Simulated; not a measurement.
# Ba2Zn, a composed functional: a self-consistent calculation at fixed positions

Program: an electronic-structure code (development build), plane waves with its own PAW datasets. The cell is a known structure type with other elements put in, at an estimated volume. It was generated, and needn't be a real material.

## Input

Lengths are in Å, energies in eV and positions fractional. Keys for the starting density, mixing and convergence are left out.

```yaml
crystal:
  lattice:
    - [0.0, 4.008061, 0.0]
    - [4.008061, 0.0, 0.0]
    - [2.004031, 2.004031, -7.24791]
  atoms:
    - { symbol: Ba, position: [0.37, 0.37, 0.26] }
    - { symbol: Ba, position: [0.63, 0.63, 0.74] }
    - { symbol: Zn, position: [0.0, 0.0, 0.0] }
kpoints:
  mp_grid: { grid: [5, 5, 3], shift: [0.0, 0.0, 0.0] }
magnetization:
  spin_polarized: false
scf:
  occupations: { method: tetrahedron }
  lower_state_search: "off"
hamiltonian:
  pseudopotentials: { kind: paw }
  xc: { exchange: { rpw86: 0.37, b88: 0.63 }, correlation: lyp }
basis:
  ecutwfc: 420
```

## Result

- Free energy: -15296.8009 eV per cell, -5098.9336 eV per atom (its zero depends on the PAW datasets)
- Valence electrons: 32
- k-points at the start of the run: 24
- Spin: not polarised

Electrons near each atom are the smooth valence density's integral over a sphere (radii in Å: Ba 1.40, Zn 1.40). The spheres may overlap, only waves up to 11 Å⁻¹ are summed, and the values aren't ionic charges.

| Atom | Electrons |
|---|---|
| Ba 1 | 7.38 |
| Ba 2 | 7.38 |
| Zn 3 | 11.15 |

Long-wave Fourier components of the smooth valence density, as its integral over the cell times exp(-iG·r), in electrons:

| h k l | d, Å | Re | Im |
|---|---|---|---|
| 0 0 1 | 7.248 | 10.3 | 0.00 |
| 0 1 0 | 3.863 | 2.83 | 0.00 |
| 0 1 1 | 3.863 | 2.83 | 0.00 |
| 1 0 0 | 3.863 | 2.83 | 0.00 |
| 1 0 1 | 3.863 | 2.83 | 0.00 |
| 0 0 2 | 3.624 | 0.26 | 0.00 |
| 0 1 2 | 3.085 | 14.0 | 0.00 |
| 1 0 2 | 3.085 | 14.0 | 0.00 |
| 0 1 -1 | 3.085 | 14.0 | 0.00 |
| 1 0 -1 | 3.085 | 14.0 | 0.00 |
| 1 1 1 | 2.834 | 14.3 | 0.00 |
| 1 -1 0 | 2.834 | 14.3 | 0.00 |
| 1 1 2 | 2.639 | 7.36 | 0.00 |
| 1 1 0 | 2.639 | 7.35 | 0.00 |

This state isn't known to be the ground state.
